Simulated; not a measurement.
# Ag4Sb4S8, r2SCAN: a self-consistent calculation at fixed positions

Program: an electronic-structure code (development build), plane waves with its own PAW datasets. The cell is disordered. It was generated, and needn't be a real material.

## Input

Lengths are in Å, energies in eV and positions fractional. Keys for the starting density, mixing and convergence are left out.

```yaml
crystal:
  lattice:
    - [6.643611, 1.505401, 1.136296]
    - [-0.908686, 7.787573, 1.925683]
    - [0.90616, 0.304739, 7.165048]
  atoms:
    - { symbol: Ag, position: [0.589145, 0.115398, 0.080614] }
    - { symbol: Ag, position: [0.95136, 0.352047, 0.851119] }
    - { symbol: Ag, position: [0.393369, 0.439805, 0.824838] }
    - { symbol: Ag, position: [0.799749, 0.133365, 0.627788] }
    - { symbol: Sb, position: [0.460439, 0.420912, 0.282552] }
    - { symbol: Sb, position: [0.066868, 0.339776, 0.232192] }
    - { symbol: Sb, position: [0.42561, 0.818554, 0.9865] }
    - { symbol: Sb, position: [0.973465, 0.887363, 0.175623] }
    - { symbol: S, position: [0.812904, 0.642855, 0.050539] }
    - { symbol: S, position: [0.732377, 0.668067, 0.714883] }
    - { symbol: S, position: [0.733194, 0.525652, 0.435852] }
    - { symbol: S, position: [0.609084, 0.932372, 0.472137] }
    - { symbol: S, position: [0.078966, 0.572667, 0.462842] }
    - { symbol: S, position: [0.197292, 0.003356, 0.408731] }
    - { symbol: S, position: [0.288859, 0.114821, 0.72749] }
    - { symbol: S, position: [0.390427, 0.703286, 0.46713] }
kpoints:
  mp_grid: { grid: [3, 3, 3], shift: [0.0, 0.0, 0.5] }
magnetization:
  spin_polarized: false
scf:
  occupations: { method: fermi_dirac, width: 0.0223 }
  lower_state_search: "off"
hamiltonian:
  pseudopotentials: { kind: paw }
  xc: r2scan
basis:
  ecutwfc: 500
```

## Result

- Free energy: -63650.7669 eV per cell, -3978.1729 eV per atom (its zero depends on the PAW datasets)
- Energy extrapolated to zero smearing: -63650.7616 eV per cell
- Valence electrons: 184
- k-points at the start of the run: 14
- Spin: not polarised

Electrons near each atom are the smooth valence density's integral over a sphere (radii in Å: Ag 1.40, Sb 1.40, S 1.32). The spheres may overlap, only waves up to 11 Å⁻¹ are summed, and the values aren't ionic charges.

| Atom | Electrons |
|---|---|
| Ag 1 | 17.88 |
| Ag 2 | 17.86 |
| Ag 3 | 17.82 |
| Ag 4 | 17.81 |
| Sb 5 | 12.88 |
| Sb 6 | 12.91 |
| Sb 7 | 12.85 |
| Sb 8 | 12.80 |
| S 9 | 5.13 |
| S 10 | 5.11 |
| S 11 | 5.21 |
| S 12 | 5.09 |
| S 13 | 5.17 |
| S 14 | 5.06 |
| S 15 | 5.02 |
| S 16 | 5.13 |

Long-wave Fourier components of the smooth valence density, as the integral over the cell of the density times exp(-iG·r), in electrons:

| h k l | d, Å | Re | Im |
|---|---|---|---|
| 0 1 0 | 7.770 | -8.34 | -27.0 |
| 0 0 1 | 6.720 | 18.3 | -2.43 |
| 1 0 0 | 6.587 | -7.98 | 10.3 |
| 0 1 1 | 5.798 | 12.0 | -11.3 |
| 1 0 1 | 5.497 | -17.4 | -6.22 |
| 1 1 0 | 5.207 | 6.25 | 6.83 |
| 1 1 1 | 5.132 | 0.99 | 5.61 |
| 1 -1 0 | 4.861 | -8.03 | 25.6 |
| 0 1 -1 | 4.580 | -11.8 | 5.86 |
| 1 0 -1 | 4.178 | -2.80 | -2.86 |
| 1 -1 1 | 4.037 | -26.6 | -8.81 |
| 0 2 0 | 3.885 | 9.16 | 18.0 |
| 1 -1 -1 | 3.846 | 7.25 | 6.97 |
| 0 2 1 | 3.767 | 3.24 | 19.3 |

This state isn't known to be the ground state.
